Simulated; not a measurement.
# Ba2O6NH3, r2SCAN: a self-consistent calculation at fixed positions

Program: an electronic-structure code (development build), plane waves with its own PAW datasets. The cell comes from a database entry, at a slightly scaled volume.

## Input

Lengths are in Å, energies in eV and positions fractional. Keys for the starting density, mixing and convergence are left out.

```yaml
crystal:
  lattice:
    - [3.446231, 5.969046, 0.0]
    - [-3.446231, 5.969046, 0.0]
    - [0.0, 0.0, 3.79485]
  atoms:
    - { symbol: Ba, position: [0.3333, 0.3334, 0.0] }
    - { symbol: Ba, position: [0.6667, 0.6666, 0.0] }
    - { symbol: O, position: [0.1796, 0.0, 0.0] }
    - { symbol: O, position: [0.0, 0.8204, 0.0] }
    - { symbol: O, position: [0.8204, 0.1796, 0.0] }
    - { symbol: "N", position: [0.0, 0.0, 0.0] }
    - { symbol: O, position: [0.4486, 0.5514, 0.5] }
    - { symbol: O, position: [0.5514, 0.0, 0.5] }
    - { symbol: O, position: [0.0, 0.4486, 0.5] }
    - { symbol: H, position: [0.308161, 0.691839, 0.5] }
    - { symbol: H, position: [0.691839, 0.0, 0.5] }
    - { symbol: H, position: [0.0, 0.308161, 0.5] }
kpoints:
  mp_grid: { grid: [3, 3, 5], shift: [0.0, 0.0, 0.0] }
magnetization:
  spin_polarized: false
scf:
  occupations: { method: fermi_dirac, width: 0.1341 }
  lower_state_search: "off"
hamiltonian:
  pseudopotentials: { kind: paw }
  xc: r2scan
basis:
  ecutwfc: 500
```

## Result

- Free energy: -15777.4323 eV per cell, -1314.7860 eV per atom (its zero depends on the PAW datasets)
- Energy extrapolated to zero smearing: -15777.4323 eV per cell
- Valence electrons: 64
- k-points at the start of the run: 12
- Spin: not polarised

Electrons near each atom are the smooth valence density's integral over a sphere (radii in Å: Ba 1.40, O 0.95, N 1.02, H 0.66). The spheres may overlap, only waves up to 11 Å⁻¹ are summed, and the values aren't ionic charges.

| Atom | Electrons |
|---|---|
| Ba 1 | 7.37 |
| Ba 2 | 7.37 |
| O 3 | 6.04 |
| O 4 | 6.04 |
| O 5 | 6.04 |
| N 6 | 6.91 |
| O 7 | 5.85 |
| O 8 | 5.85 |
| O 9 | 5.85 |
| H 10 | 1.07 |
| H 11 | 1.07 |
| H 12 | 1.07 |

Long-wave Fourier components of the smooth valence density, as its integral over the cell times exp(-iG·r), in electrons:

| h k l | d, Å | Re | Im |
|---|---|---|---|
| 0 1 0 | 5.969 | 2.31 | 0.00 |
| 1 0 0 | 5.969 | 2.32 | 0.00 |
| 1 1 0 | 5.969 | 2.32 | 0.00 |
| 0 0 1 | 3.795 | 10.9 | 0.00 |
| 1 -1 0 | 3.446 | 6.56 | 2.74 |
| 1 2 0 | 3.446 | 6.56 | 2.74 |
| 2 1 0 | 3.446 | 6.56 | -2.74 |
| 0 1 1 | 3.203 | 12.0 | 0.00 |
| 0 1 -1 | 3.203 | 12.0 | 0.00 |
| 1 0 1 | 3.203 | 12.0 | 0.00 |
| 1 0 -1 | 3.203 | 12.0 | 0.00 |
| 1 1 1 | 3.203 | 12.0 | 0.00 |
| 1 1 -1 | 3.203 | 12.0 | 0.00 |
| 0 2 0 | 2.985 | 9.81 | 0.00 |

This state isn't known to be the ground state.
